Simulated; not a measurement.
# Nd2O2Cl2, PBEsol: a self-consistent calculation at fixed positions

Program: an electronic-structure code (development build), plane waves with its own PAW datasets. The cell matches entry 9009173 of the Crystallography Open Database, at 1.020 times its volume per atom.

## Input

Lengths are in Å, energies in eV and positions fractional. Keys for the starting density, mixing and convergence are left out.

```yaml
crystal:
  lattice:
    - [4.044647, 0.0, 0.0]
    - [0.0, 4.044647, 0.0]
    - [0.0, 0.0, 6.826978]
  atoms:
    - { symbol: Nd, position: [0.0, 0.5, 0.18], spin: 3, spin_axis: [0.0, 0.0, 1.0] }
    - { symbol: Nd, position: [0.5, 0.0, 0.82], spin: -3, spin_axis: [0.0, 0.0, 1.0] }
    - { symbol: O, position: [0.0, 0.0, 0.0] }
    - { symbol: O, position: [0.5, 0.5, 0.0] }
    - { symbol: Cl, position: [0.0, 0.5, 0.64] }
    - { symbol: Cl, position: [0.5, 0.0, 0.36] }
kpoints:
  mp_grid: { grid: [5, 5, 3], shift: [0.5, 0.5, 0.0] }
magnetization:
  noncollinear: true
  spin_orbit: false
scf:
  occupations: { method: cold, width: 0.04 }
hamiltonian:
  pseudopotentials: { kind: paw }
  xc: pbesol
total_charge: -2
basis:
  ecutwfc: 420
```

## Result

- Free energy: -17703.4763 eV per cell, -2950.5794 eV per atom (its zero depends on the PAW datasets)
- Energy extrapolated to zero smearing: -17703.4763 eV per cell
- Valence electrons: 56
- k-points at the start of the run: 12
- Spin: spinor wavefunctions
- Total spin moment of the cell: about (0.0, 0.0, 0.0) μB

Electrons near each atom are the smooth valence density's integral over a sphere (radii in Å: Nd 1.40, O 0.95, Cl 1.28). The spheres may overlap, only waves up to 11 Å⁻¹ are summed, and the values aren't ionic charges. The spin moments are the program's own, under a smooth weight round each atom that overlaps its neighbours', so an atom can show some of a neighbour's spin and they needn't add up to the total.

| Atom | Electrons | Spin moment (x, y, z), μB |
|---|---|---|
| Nd 1 | 11.95 | 0.00, 0.00, 3.37 |
| Nd 2 | 11.95 | 0.00, 0.00, -3.37 |
| O 3 | 5.74 | 0.00, 0.00, 0.00 |
| O 4 | 5.74 | 0.00, 0.00, 0.00 |
| Cl 5 | 6.34 | 0.00, 0.00, -0.02 |
| Cl 6 | 6.34 | 0.00, 0.00, 0.02 |

Long-wave Fourier components of the smooth valence density, as its integral over the cell times exp(-iG·r), in electrons:

| h k l | d, Å | Re | Im |
|---|---|---|---|
| 0 0 1 | 6.827 | 13.8 | 0.00 |
| 0 1 1 | 3.480 | 0.00 | 7.89 |
| 0 1 -1 | 3.480 | 0.00 | -7.89 |
| 1 0 1 | 3.480 | 0.00 | -7.89 |
| 1 0 -1 | 3.480 | 0.00 | 7.89 |
| 0 0 2 | 3.413 | -1.78 | 0.00 |
| 1 1 0 | 2.860 | -10.4 | 0.00 |
| 1 -1 0 | 2.860 | -10.4 | 0.00 |
| 1 1 1 | 2.638 | 7.17 | 0.00 |
| 1 1 -1 | 2.638 | 7.17 | 0.00 |
| 1 -1 1 | 2.638 | 7.17 | 0.00 |
| 1 -1 -1 | 2.638 | 7.17 | 0.00 |
| 0 1 2 | 2.609 | 0.00 | 14.1 |
| 0 1 -2 | 2.609 | 0.00 | -14.1 |

A later search on this cell and these settings reached a state 15 meV per atom lower, so the state above isn't the ground state. An open f shell has many self-consistent states, and a run often ends in a higher one.
